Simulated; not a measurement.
# WBr2, r2SCAN: a self-consistent calculation at fixed positions

Program: an electronic-structure code (development build), plane waves with its own PAW datasets. The system is an isolated atom, molecule or cluster in a periodic box.

## Input

Lengths are in Å, energies in eV and positions fractional. Keys for the starting density, mixing and convergence are left out.

```yaml
crystal:
  lattice:
    - [13.788117, 0.0, 0.0]
    - [0.0, 8.569179, 0.0]
    - [0.0, 0.0, 8.730331]
  atoms:
    - { symbol: W, position: [0.497244354, 0.500542432, 0.51978135], spin: 1 }
    - { symbol: Br, position: [0.695936162, 0.489249622, 0.48021865] }
    - { symbol: Br, position: [0.304063838, 0.510750378, 0.501005811] }
kpoints:
  mp_grid: { grid: [1, 1, 1], shift: [0.0, 0.0, 0.0] }
magnetization:
  spin_polarized: true
scf:
  occupations: { method: gaussian, width: 0.0498 }
hamiltonian:
  pseudopotentials: { kind: paw }
  xc: r2scan
basis:
  ecutwfc: 500
```

## Result

- Free energy: -15979.0896 eV per cell, -5326.3632 eV per atom (its zero depends on the PAW datasets)
- Energy extrapolated to zero smearing: -15979.0896 eV per cell
- Valence electrons: 28
- k-points at the start of the run: 1
- Spin: collinear
- Total spin moment of the cell: about 4.0 μB

Electrons near each atom are the smooth valence density's integral over a sphere (radii in Å: W 1.40, Br 1.40). The spheres may overlap, only waves up to 11 Å⁻¹ are summed, and the values aren't ionic charges. The spin moments are the program's own, from other spheres that don't overlap.

| Atom | Electrons | Spin moment, μB |
|---|---|---|
| W 1 | 11.80 | 2.68 |
| Br 2 | 5.98 | -0.07 |
| Br 3 | 6.00 | -0.06 |

Long-wave Fourier components of the smooth valence density, as its integral over the cell times exp(-iG·r), in electrons:

| h k l | d, Å | Re | Im |
|---|---|---|---|
| 1 0 0 | 13.788 | -17.7 | -0.20 |
| 0 0 1 | 8.730 | -25.3 | 0.78 |
| 0 1 0 | 8.569 | -25.2 | 0.04 |
| 1 0 1 | 7.376 | 16.9 | -1.00 |
| 1 0 -1 | 7.376 | 15.4 | 1.47 |
| 1 1 0 | 7.278 | 16.9 | 0.15 |
| 1 -1 0 | 7.278 | 15.4 | 0.23 |
| 2 0 0 | 6.894 | 2.39 | 0.40 |
| 0 1 1 | 6.115 | 22.7 | -0.78 |
| 0 1 -1 | 6.115 | 22.8 | 0.70 |
| 1 1 1 | 5.590 | -16.1 | 0.92 |
| 1 1 -1 | 5.590 | -14.7 | -1.28 |
| 1 -1 1 | 5.590 | -14.7 | 0.93 |
| 1 -1 -1 | 5.590 | -13.3 | -1.44 |

This state isn't known to be the ground state.
